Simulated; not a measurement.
# F3Mg2, r2SCAN: a self-consistent calculation at fixed positions

Program: an electronic-structure code (development build), plane waves with its own PAW datasets. The cell is a crystal's, with a point defect. It was generated, and needn't be a real material.

## Input

Lengths are in Å, energies in eV and positions fractional. Keys for the starting density, mixing and convergence are left out.

```yaml
crystal:
  lattice:
    - [4.595848, 0.037653, 0.040423]
    - [0.037653, 4.774221, -0.003818]
    - [0.026712, -0.002523, 3.120612]
  atoms:
    - { symbol: F, position: [0.190882, 0.814705, 0.490528] }
    - { symbol: F, position: [0.727695, 0.70916, 0.02128] }
    - { symbol: F, position: [0.820356, 0.194876, 0.548175] }
    - { symbol: Mg, position: [0.002319, 0.017191, 0.022944] }
    - { symbol: Mg, position: [0.505314, 0.515508, 0.490999] }
kpoints:
  mp_grid: { grid: [4, 4, 6], shift: [0.0, 0.5, 0.5] }
magnetization:
  spin_polarized: false
scf:
  occupations: { method: fermi_dirac }
  lower_state_search: "off"
hamiltonian:
  pseudopotentials: { kind: paw }
  xc: r2scan
basis:
  ecutwfc: 500
```

## Result

- Free energy: -6289.0454 eV per cell, -1257.8091 eV per atom (its zero depends on the PAW datasets)
- Energy extrapolated to zero smearing: -6289.0318 eV per cell
- Valence electrons: 41
- k-points at the start of the run: 48
- Spin: not polarised

Electrons near each atom are the smooth valence density's integral over a sphere (radii in Å: F 0.96, Mg 1.40). The spheres may overlap, only waves up to 11 Å⁻¹ are summed, and the values aren't ionic charges.

| Atom | Electrons |
|---|---|
| F 1 | 6.79 |
| F 2 | 6.79 |
| F 3 | 6.80 |
| Mg 4 | 9.74 |
| Mg 5 | 9.18 |

Long-wave Fourier components of the smooth valence density, as its integral over the cell times exp(-iG·r), in electrons:

| h k l | d, Å | Re | Im |
|---|---|---|---|
| 0 1 0 | 4.774 | 3.07 | 5.94 |
| 1 0 0 | 4.595 | 4.16 | 6.23 |
| 1 1 0 | 3.337 | 20.7 | -4.78 |
| 1 -1 0 | 3.284 | 12.2 | 0.52 |
| 0 0 1 | 3.120 | -5.50 | -0.85 |
| 0 1 -1 | 2.614 | 5.85 | 3.45 |
| 0 1 1 | 2.610 | 10.5 | 3.44 |
| 1 0 1 | 2.602 | 7.56 | 5.10 |
| 1 0 -1 | 2.561 | 9.49 | 4.92 |
| 0 2 0 | 2.387 | 1.41 | -4.49 |
| 2 0 0 | 2.297 | 1.79 | -1.38 |
| 1 1 1 | 2.292 | -13.5 | -0.68 |
| 1 -1 1 | 2.278 | 9.68 | -2.87 |
| 1 1 -1 | 2.267 | -12.8 | -1.49 |

This state isn't known to be the ground state.
